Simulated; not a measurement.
# Zr4O11PBa4, r2SCAN: a self-consistent calculation at fixed positions

Program: an electronic-structure code (development build), plane waves with its own PAW datasets. The cell is a crystal's, with a point defect. It was generated, and needn't be a real material.

## Input

Lengths are in Å, energies in eV and positions fractional. Keys for the starting density, mixing and convergence are left out.

```yaml
crystal:
  lattice:
    - [4.20455621, 4.20455621, 0.0]
    - [-4.20455621, 4.20455621, 0.0]
    - [0.0, 0.0, 8.40911241]
  atoms:
    - { symbol: Zr, position: [0.0, 0.0, 0.0] }
    - { symbol: Zr, position: [0.0, 0.0, 0.5] }
    - { symbol: Zr, position: [0.5, 0.5, 0.0] }
    - { symbol: Zr, position: [0.5, 0.5, 0.5] }
    - { symbol: O, position: [0.25, 0.75, 0.0] }
    - { symbol: O, position: [0.25, 0.75, 0.5] }
    - { symbol: O, position: [0.75, 0.25, 0.0] }
    - { symbol: O, position: [0.75, 0.25, 0.5] }
    - { symbol: O, position: [0.25, 0.25, 0.0] }
    - { symbol: O, position: [0.25, 0.25, 0.5] }
    - { symbol: O, position: [0.75, 0.75, 0.0] }
    - { symbol: O, position: [0.75, 0.75, 0.5] }
    - { symbol: O, position: [0.0, 0.0, 0.25] }
    - { symbol: O, position: [0.0, 0.0, 0.75] }
    - { symbol: O, position: [0.5, 0.5, 0.25] }
    - { symbol: P, position: [0.5, 0.5, 0.75], spin: 1.0 }
    - { symbol: Ba, position: [0.5, 0.0, 0.25] }
    - { symbol: Ba, position: [0.5, 0.0, 0.75] }
    - { symbol: Ba, position: [0.0, 0.5, 0.25] }
    - { symbol: Ba, position: [0.0, 0.5, 0.75] }
kpoints:
  mp_grid: { grid: [3, 3, 2], shift: [0.5, 0.5, 0.5] }
magnetization:
  spin_polarized: true
scf:
  occupations: { method: gaussian, width: 0.0208 }
hamiltonian:
  pseudopotentials: { kind: paw }
  xc: r2scan
basis:
  ecutwfc: 500
```

## Result

- Free energy: -47683.4933 eV per cell, -2384.1747 eV per atom (its zero depends on the PAW datasets)
- Energy extrapolated to zero smearing: -47683.4933 eV per cell
- Valence electrons: 159
- k-points at the start of the run: 3
- Spin: collinear
- Total spin moment of the cell: about 1.0 μB

Electrons near each atom are the smooth valence density's integral over a sphere (radii in Å: Zr 1.40, O 0.95, P 1.39, Ba 1.40). The spheres may overlap, only waves up to 11 Å⁻¹ are summed, and the values aren't ionic charges. The spin moments are the program's own, from other spheres that don't overlap.

| Atom | Electrons | Spin moment, μB |
|---|---|---|
| Zr 1 | 10.37 | 0.00 |
| Zr 2 | 10.37 | 0.00 |
| Zr 3 | 10.71 | 0.07 |
| Zr 4 | 10.71 | 0.07 |
| O 5 | 5.75 | 0.01 |
| O 6 | 5.75 | 0.01 |
| O 7 | 5.75 | 0.01 |
| O 8 | 5.75 | 0.01 |
| O 9 | 5.75 | 0.01 |
| O 10 | 5.75 | 0.01 |
| O 11 | 5.75 | 0.01 |
| O 12 | 5.75 | 0.01 |
| O 13 | 5.76 | 0.00 |
| O 14 | 5.76 | 0.00 |
| O 15 | 5.71 | 0.20 |
| P 16 | 5.60 | 0.29 |
| Ba 17 | 7.36 | 0.00 |
| Ba 18 | 7.43 | 0.00 |
| Ba 19 | 7.36 | 0.00 |
| Ba 20 | 7.43 | 0.00 |

Long-wave Fourier components of the smooth valence density, as its integral over the cell times exp(-iG·r), in electrons:

| h k l | d, Å | Re | Im |
|---|---|---|---|
| 0 0 1 | 8.409 | 0.00 | -1.30 |
| 0 1 0 | 5.946 | 1.65 | 0.00 |
| 1 0 0 | 5.946 | 1.65 | 0.00 |
| 0 1 1 | 4.855 | 0.00 | 1.89 |
| 0 1 -1 | 4.855 | 0.00 | -1.89 |
| 1 0 1 | 4.855 | 0.00 | 1.89 |
| 1 0 -1 | 4.855 | 0.00 | -1.89 |
| 1 1 0 | 4.205 | 28.7 | 0.00 |
| 1 -1 0 | 4.205 | 28.7 | 0.00 |
| 0 0 2 | 4.205 | 33.1 | 0.00 |
| 1 1 1 | 3.761 | 0.00 | -2.33 |
| 1 1 -1 | 3.761 | 0.00 | 2.33 |
| 1 -1 1 | 3.761 | 0.00 | -2.33 |
| 1 -1 -1 | 3.761 | 0.00 | 2.33 |

This state isn't known to be the ground state.
